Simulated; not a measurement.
# Te2Mo2O8, LDA: a self-consistent calculation at fixed positions

Program: an electronic-structure code (development build), plane waves with its own PAW datasets. The cell is a known structure type with other elements put in, at an estimated volume. It was generated, and needn't be a real material.

## Input

Lengths are in Å, energies in eV and positions fractional. Keys for the starting density, mixing and convergence are left out.

```yaml
crystal:
  lattice:
    - [0.0, 5.387383, 0.0]
    - [5.387383, 0.0, 0.0]
    - [2.693691, 2.693691, -5.893417]
  atoms:
    - { symbol: Te, position: [0.875, 0.625, 0.75] }
    - { symbol: Te, position: [0.125, 0.375, 0.25] }
    - { symbol: Mo, position: [0.375, 0.125, 0.75] }
    - { symbol: Mo, position: [0.625, 0.875, 0.25] }
    - { symbol: O, position: [0.70276, 0.35746, 0.5812] }
    - { symbol: O, position: [0.85746, 0.71604, 0.0812] }
    - { symbol: O, position: [0.21604, 0.06134, 0.5812] }
    - { symbol: O, position: [0.56134, 0.20276, 0.0812] }
    - { symbol: O, position: [0.29724, 0.64254, 0.4188] }
    - { symbol: O, position: [0.14254, 0.28396, 0.9188] }
    - { symbol: O, position: [0.78396, 0.93866, 0.4188] }
    - { symbol: O, position: [0.43866, 0.79724, 0.9188] }
kpoints:
  mp_grid: { grid: [4, 4, 3], shift: [0.5, 0.5, 0.5] }
magnetization:
  spin_polarized: false
scf:
  occupations: { method: fermi_dirac }
  lower_state_search: "off"
hamiltonian:
  pseudopotentials: { kind: paw }
  xc: lda
basis:
  ecutwfc: 420
```

## Result

- Free energy: -27775.9535 eV per cell, -2314.6628 eV per atom (its zero depends on the PAW datasets)
- Energy extrapolated to zero smearing: -27775.8195 eV per cell
- Valence electrons: 108
- k-points at the start of the run: 24
- Spin: not polarised

Electrons near each atom are the smooth valence density's integral over a sphere (radii in Å: Te 1.40, Mo 1.40, O 0.95). The spheres may overlap, only waves up to 11 Å⁻¹ are summed, and the values aren't ionic charges.

| Atom | Electrons |
|---|---|
| Te 1 | 13.65 |
| Te 2 | 13.65 |
| Mo 3 | 13.84 |
| Mo 4 | 13.84 |
| O 5 | 5.62 |
| O 6 | 5.62 |
| O 7 | 5.62 |
| O 8 | 5.62 |
| O 9 | 5.62 |
| O 10 | 5.62 |
| O 11 | 5.62 |
| O 12 | 5.62 |

Long-wave Fourier components of the smooth valence density, as its integral over the cell times exp(-iG·r), in electrons:

| h k l | d, Å | Re | Im |
|---|---|---|---|
| 0 1 0 | 4.900 | 1.52 | 0.00 |
| 0 1 1 | 4.900 | 1.52 | 0.00 |
| 1 0 0 | 4.900 | -1.53 | 0.00 |
| 1 0 1 | 4.900 | 1.53 | 0.00 |
| 1 -1 1 | 3.199 | 35.8 | 0.00 |
| 1 -1 -1 | 3.199 | -35.8 | 0.00 |
| 1 1 0 | 3.199 | -35.8 | 0.00 |
| 1 1 2 | 3.199 | 35.8 | 0.00 |
| 0 1 2 | 3.174 | -4.55 | 0.00 |
| 0 1 -1 | 3.174 | -4.55 | 0.00 |
| 1 0 2 | 3.174 | 4.55 | 0.00 |
| 1 0 -1 | 3.174 | -4.55 | 0.00 |
| 0 0 2 | 2.947 | -14.9 | 0.00 |
| 0 2 1 | 2.694 | 9.35 | 0.00 |

This state isn't known to be the ground state.
